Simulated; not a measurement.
# DyAg2In, PBE: a self-consistent calculation at fixed positions

Program: an electronic-structure code (development build), plane waves with its own PAW datasets. The cell is a slab in vacuum. It was generated, and needn't be a real material.

## Input

Lengths are in Å, energies in eV and positions fractional. Keys for the starting density, mixing and convergence are left out.

```yaml
crystal:
  lattice:
    - [7.085392, 0.0, 0.0]
    - [-0.097856, -4.902696, 0.0]
    - [0.0, 0.0, 17.08076352]
  atoms:
    - { symbol: Dy, position: [0.247459, 0.250765, 0.49776932], spin: 5.0 }
    - { symbol: Ag, position: [0.495386, 0.745622, 0.50236417] }
    - { symbol: Ag, position: [0.0033, 0.748018, 0.49763583] }
    - { symbol: In, position: [0.731453, 0.26206, 0.50004262] }
kpoints:
  mp_grid: { grid: [3, 4, 1], shift: [0.0, 0.0, 0.0] }
magnetization:
  spin_polarized: true
  magnetic_field: -101.13
scf:
  occupations: { method: gaussian, width: 0.0239 }
hamiltonian:
  pseudopotentials: { kind: paw }
  xc: pbe
efield:
  axis: 3
  dipole_correction: true
  amplitude: 0.1
basis:
  ecutwfc: 420
```

## Result

- Free energy: -31382.3546 eV per cell, -7845.5886 eV per atom (its zero depends on the PAW datasets)
- Energy extrapolated to zero smearing: -31382.3523 eV per cell
- Valence electrons: 71
- k-points at the start of the run: 7
- Spin: collinear
- Total spin moment of the cell: about -4.4 μB

Electrons near each atom are the smooth valence density's integral over a sphere (radii in Å: Dy 1.40, Ag 1.40, In 1.40). The spheres may overlap, only waves up to 11 Å⁻¹ are summed, and the values aren't ionic charges. The spin moments are the program's own, from other spheres that don't overlap.

| Atom | Electrons | Spin moment, μB |
|---|---|---|
| Dy 1 | 17.75 | -4.38 |
| Ag 2 | 18.00 | 0.00 |
| Ag 3 | 17.98 | 0.00 |
| In 4 | 11.33 | 0.00 |

Long-wave Fourier components of the smooth valence density, as its integral over the cell times exp(-iG·r), in electrons:

| h k l | d, Å | Re | Im |
|---|---|---|---|
| 0 0 1 | 17.081 | -69.8 | -0.29 |
| 0 0 2 | 8.540 | 66.5 | 0.54 |
| 1 0 0 | 7.084 | -1.06 | -7.15 |
| 1 0 1 | 6.543 | 0.80 | 6.59 |
| 1 0 -1 | 6.543 | 1.28 | 7.64 |
| 0 0 3 | 5.694 | -61.7 | -0.74 |
| 1 0 2 | 5.452 | -0.51 | -5.99 |
| 1 0 -2 | 5.452 | -1.44 | -7.99 |
| 0 1 0 | 4.903 | -1.50 | 6.14 |
| 0 1 1 | 4.712 | 1.26 | -6.05 |
| 0 1 -1 | 4.712 | 1.69 | -6.05 |
| 1 0 3 | 4.438 | 0.23 | 5.38 |
| 1 0 -3 | 4.438 | 1.55 | 8.19 |
| 0 0 4 | 4.270 | 56.0 | 0.88 |

This state isn't known to be the ground state. An open f shell has many self-consistent states, and a run often ends in a higher one.
